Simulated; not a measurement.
# Y2Si2, a composed functional: a self-consistent calculation at fixed positions

Program: an electronic-structure code (development build), plane waves with its own PAW datasets. The cell is a known structure type with other elements put in, at an estimated volume. It was generated, and needn't be a real material.

## Input

Lengths are in Å, energies in eV and positions fractional. Keys for the starting density, mixing and convergence are left out.

```yaml
crystal:
  lattice:
    - [4.20824, 0.0, 0.0]
    - [2.10412, -5.197528, 0.0]
    - [0.0, 0.0, -3.796455]
  atoms:
    - { symbol: "Y", position: [0.1401, 0.7198, 0.75] }
    - { symbol: "Y", position: [0.8599, 0.2802, 0.25] }
    - { symbol: Si, position: [0.4326, 0.1348, 0.75] }
    - { symbol: Si, position: [0.5674, 0.8652, 0.25] }
kpoints:
  mp_grid: { grid: [5, 4, 5], shift: [0.0, 0.0, 0.5] }
magnetization:
  spin_polarized: false
scf:
  occupations: { method: fermi_dirac, width: 0.0239 }
  lower_state_search: "off"
hamiltonian:
  pseudopotentials: { kind: paw }
  xc: { exchange: { rpw86: 0.23, pbe: 0.77 }, correlation: pbesol }
basis:
  ecutwfc: 420
```

## Result

- Free energy: -9014.2410 eV per cell, -2253.5602 eV per atom (its zero depends on the PAW datasets)
- Energy extrapolated to zero smearing: -9014.2384 eV per cell
- Valence electrons: 30
- k-points at the start of the run: 33
- Spin: not polarised

Electrons near each atom are the smooth valence density's integral over a sphere (radii in Å: Y 1.40, Si 1.40). The spheres may overlap, only waves up to 11 Å⁻¹ are summed, and the values aren't ionic charges.

| Atom | Electrons |
|---|---|
| Y 1 | 8.99 |
| Y 2 | 8.99 |
| Si 3 | 3.63 |
| Si 4 | 3.63 |

Long-wave Fourier components of the smooth valence density, as its integral over the cell times exp(-iG·r), in electrons:

| h k l | d, Å | Re | Im |
|---|---|---|---|
| 0 1 0 | 5.197 | 0.43 | 0.00 |
| 1 0 0 | 3.901 | 5.19 | 0.00 |
| 1 1 0 | 3.901 | 5.20 | 0.00 |
| 0 1 1 | 3.066 | -8.72 | 0.00 |
| 0 1 -1 | 3.066 | 8.72 | 0.00 |
| 1 0 1 | 2.721 | 7.81 | 0.00 |
| 1 0 -1 | 2.721 | -7.81 | 0.00 |
| 1 1 1 | 2.721 | -7.82 | 0.00 |
| 1 1 -1 | 2.721 | 7.82 | 0.00 |
| 1 2 0 | 2.675 | -8.35 | 0.00 |
| 1 -1 0 | 2.675 | -8.36 | 0.00 |
| 0 2 0 | 2.599 | -8.38 | 0.00 |
| 1 2 1 | 2.187 | -3.58 | 0.00 |
| 1 2 -1 | 2.187 | 3.58 | 0.00 |

This state isn't known to be the ground state.
